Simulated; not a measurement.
# ReBr6K2, PBE: a self-consistent calculation at fixed positions

Program: an electronic-structure code (development build), plane waves with its own PAW datasets. The cell matches entry 4124686 of the Crystallography Open Database, at 0.981 times its volume per atom.

## Input

Lengths are in Å, energies in eV and positions fractional. Keys for the starting density, mixing and convergence are left out.

```yaml
crystal:
  lattice:
    - [0.0, 5.189693, 5.189693]
    - [5.189693, 0.0, 5.189693]
    - [5.189693, 5.189693, 0.0]
  atoms:
    - { symbol: Re, position: [0.0, 0.0, 0.0] }
    - { symbol: Br, position: [0.761, 0.239, 0.239] }
    - { symbol: Br, position: [0.239, 0.761, 0.239] }
    - { symbol: Br, position: [0.239, 0.761, 0.761] }
    - { symbol: Br, position: [0.761, 0.239, 0.761] }
    - { symbol: Br, position: [0.239, 0.239, 0.761] }
    - { symbol: Br, position: [0.761, 0.761, 0.239] }
    - { symbol: K, position: [0.25, 0.25, 0.25] }
    - { symbol: K, position: [0.75, 0.75, 0.75] }
kpoints:
  mp_grid: { grid: [3, 3, 3], shift: [0.0, 0.0, 0.0] }
magnetization:
  spin_polarized: false
scf:
  occupations: { method: fermi_dirac }
  lower_state_search: "off"
hamiltonian:
  pseudopotentials: { kind: paw }
  xc: pbe
basis:
  ecutwfc: 420
```

## Result

- Free energy: -30650.9785 eV per cell, -3405.6643 eV per atom (its zero depends on the PAW datasets)
- Energy extrapolated to zero smearing: -30650.8408 eV per cell
- Valence electrons: 75
- k-points at the start of the run: 4
- Spin: not polarised

Electrons near each atom are the smooth valence density's integral over a sphere (radii in Å: Re 1.40, Br 1.40, K 1.40). The spheres may overlap, only waves up to 11 Å⁻¹ are summed, and the values aren't ionic charges.

| Atom | Electrons |
|---|---|
| Re 1 | 13.62 |
| Br 2 | 6.13 |
| Br 3 | 6.13 |
| Br 4 | 6.13 |
| Br 5 | 6.13 |
| Br 6 | 6.13 |
| Br 7 | 6.13 |
| K 8 | 7.78 |
| K 9 | 7.78 |

Long-wave Fourier components of the smooth valence density, as its integral over the cell times exp(-iG·r), in electrons:

| h k l | d, Å | Re | Im |
|---|---|---|---|
| 0 1 0 | 5.992 | 14.9 | 0.00 |
| 1 0 0 | 5.992 | 14.9 | 0.00 |
| 1 1 1 | 5.992 | 14.9 | 0.00 |
| 0 0 1 | 5.992 | 14.9 | 0.00 |
| 0 1 1 | 5.190 | 8.42 | 0.00 |
| 1 0 1 | 5.190 | 8.42 | 0.00 |
| 1 1 0 | 5.190 | 8.42 | 0.00 |
| 1 2 1 | 3.670 | 13.7 | 0.00 |
| 2 1 1 | 3.670 | 13.7 | 0.00 |
| 0 1 -1 | 3.670 | 13.7 | 0.00 |
| 1 0 -1 | 3.670 | 13.7 | 0.00 |
| 1 1 2 | 3.670 | 13.7 | 0.00 |
| 1 -1 0 | 3.670 | 13.7 | 0.00 |
| 0 1 2 | 3.130 | 8.09 | 0.00 |

This state isn't known to be the ground state.
